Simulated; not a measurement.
# Si2Ta2Se2, r2SCAN: a self-consistent calculation at fixed positions

Program: an electronic-structure code (development build), plane waves with its own PAW datasets. The cell is a known structure type with other elements put in, then strained and with its atoms displaced. It was generated, and needn't be a real material.

## Input

Lengths are in Å, energies in eV and positions fractional. Keys for the starting density, mixing and convergence are left out.

```yaml
crystal:
  lattice:
    - [3.43377, 0.045661, 0.028827]
    - [0.045661, 3.488316, 0.061628]
    - [0.074684, 0.159665, 9.144899]
  atoms:
    - { symbol: Si, position: [0.059799, 0.026625, 0.012821] }
    - { symbol: Si, position: [0.54835, 0.510059, 0.002871] }
    - { symbol: Ta, position: [0.995977, 0.464078, 0.227816] }
    - { symbol: Ta, position: [0.445132, 0.946379, 0.770328] }
    - { symbol: Se, position: [0.962061, 0.471122, 0.629595] }
    - { symbol: Se, position: [0.509255, 0.020025, 0.365743] }
kpoints:
  mp_grid: { grid: [5, 5, 2], shift: [0.5, 0.0, 0.0] }
magnetization:
  spin_polarized: false
scf:
  occupations: { method: fermi_dirac }
  lower_state_search: "off"
hamiltonian:
  pseudopotentials: { kind: paw }
  xc: r2scan
basis:
  ecutwfc: 500
```

## Result

- Free energy: -32125.6305 eV per cell, -5354.2717 eV per atom (its zero depends on the PAW datasets)
- Energy extrapolated to zero smearing: -32125.5855 eV per cell
- Valence electrons: 66
- k-points at the start of the run: 26
- Spin: not polarised

Electrons near each atom are the smooth valence density's integral over a sphere (radii in Å: Si 1.40, Ta 1.40, Se 1.40). The spheres may overlap, only waves up to 11 Å⁻¹ are summed, and the values aren't ionic charges.

| Atom | Electrons |
|---|---|
| Si 1 | 3.87 |
| Si 2 | 3.83 |
| Ta 3 | 11.23 |
| Ta 4 | 11.06 |
| Se 5 | 15.11 |
| Se 6 | 15.16 |

Long-wave Fourier components of the smooth valence density, as its integral over the cell times exp(-iG·r), in electrons:

| h k l | d, Å | Re | Im |
|---|---|---|---|
| 0 0 1 | 9.140 | -10.4 | -0.64 |
| 0 0 2 | 4.570 | -15.7 | -0.75 |
| 0 1 0 | 3.486 | -0.17 | -3.01 |
| 1 0 0 | 3.433 | 0.11 | 0.99 |
| 0 1 1 | 3.295 | -3.60 | -0.81 |
| 1 0 1 | 3.230 | 1.16 | 0.17 |
| 0 1 -1 | 3.220 | 3.57 | 5.58 |
| 1 0 -1 | 3.197 | -0.99 | -5.59 |
| 0 0 3 | 3.047 | 14.2 | 0.34 |
| 0 1 2 | 2.819 | -2.00 | 23.3 |
| 1 0 2 | 2.766 | 2.65 | -22.0 |
| 0 1 -2 | 2.726 | 0.99 | -23.5 |
| 1 0 -2 | 2.724 | -2.08 | 24.7 |
| 1 1 0 | 2.478 | -25.8 | -7.13 |

This state isn't known to be the ground state.
